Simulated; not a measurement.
# Tb2O2Te, r2SCAN: a self-consistent calculation at fixed positions

Program: an electronic-structure code (development build), plane waves with its own PAW datasets. The cell is a known structure type with other elements put in, at an estimated volume. It was generated, and needn't be a real material.

## Input

Lengths are in Å, energies in eV and positions fractional. Keys for the starting density, mixing and convergence are left out.

```yaml
crystal:
  lattice:
    - [0.0, 4.031942, 0.0]
    - [4.031942, 0.0, 0.0]
    - [2.015971, 2.015971, -6.390551]
  atoms:
    - { symbol: Tb, position: [0.34094, 0.34094, 0.31812] }
    - { symbol: Tb, position: [0.65906, 0.65906, 0.68188] }
    - { symbol: O, position: [0.25, 0.75, 0.5] }
    - { symbol: O, position: [0.75, 0.25, 0.5] }
    - { symbol: Te, position: [0.0, 0.0, 0.0] }
kpoints:
  mp_grid: { grid: [5, 5, 3], shift: [0.5, 0.5, 0.0] }
magnetization:
  spin_polarized: false
scf:
  occupations: { method: fermi_dirac }
  lower_state_search: standard
hamiltonian:
  pseudopotentials: { kind: paw }
  xc: r2scan
basis:
  ecutwfc: 500
```

## Result

- Free energy: -28044.6399 eV per cell, -5608.9280 eV per atom (its zero depends on the PAW datasets)
- Energy extrapolated to zero smearing: -28044.6165 eV per cell
- Valence electrons: 66
- k-points at the start of the run: 38 (the crystal's symmetry wasn't imposed)
- Spin: not polarised

Electrons near each atom are the smooth valence density's integral over a sphere (radii in Å: Tb 1.40, O 0.95, Te 1.40). The spheres may overlap, only waves up to 11 Å⁻¹ are summed, and the values aren't ionic charges.

| Atom | Electrons |
|---|---|
| Tb 1 | 16.72 |
| Tb 2 | 16.72 |
| O 3 | 5.71 |
| O 4 | 5.71 |
| Te 5 | 14.19 |

Long-wave Fourier components of the smooth valence density, as its integral over the cell times exp(-iG·r), in electrons:

| h k l | d, Å | Re | Im |
|---|---|---|---|
| 0 0 1 | 6.391 | -11.2 | 0.00 |
| 0 1 0 | 3.845 | -3.20 | -0.01 |
| 0 1 1 | 3.845 | -3.20 | -0.01 |
| 1 0 0 | 3.845 | -3.20 | 0.01 |
| 1 0 1 | 3.845 | -3.20 | 0.01 |
| 0 0 2 | 3.195 | 3.61 | 0.00 |
| 0 1 2 | 2.928 | 31.7 | 0.02 |
| 0 1 -1 | 2.928 | 31.7 | 0.02 |
| 1 0 2 | 2.928 | 31.7 | -0.02 |
| 1 0 -1 | 2.928 | 31.7 | -0.02 |
| 1 1 1 | 2.851 | 22.3 | 0.00 |
| 1 -1 0 | 2.851 | 22.3 | -0.05 |
| 1 1 0 | 2.604 | 7.85 | 0.00 |
| 1 1 2 | 2.604 | 7.85 | 0.00 |

This state isn't known to be the ground state.
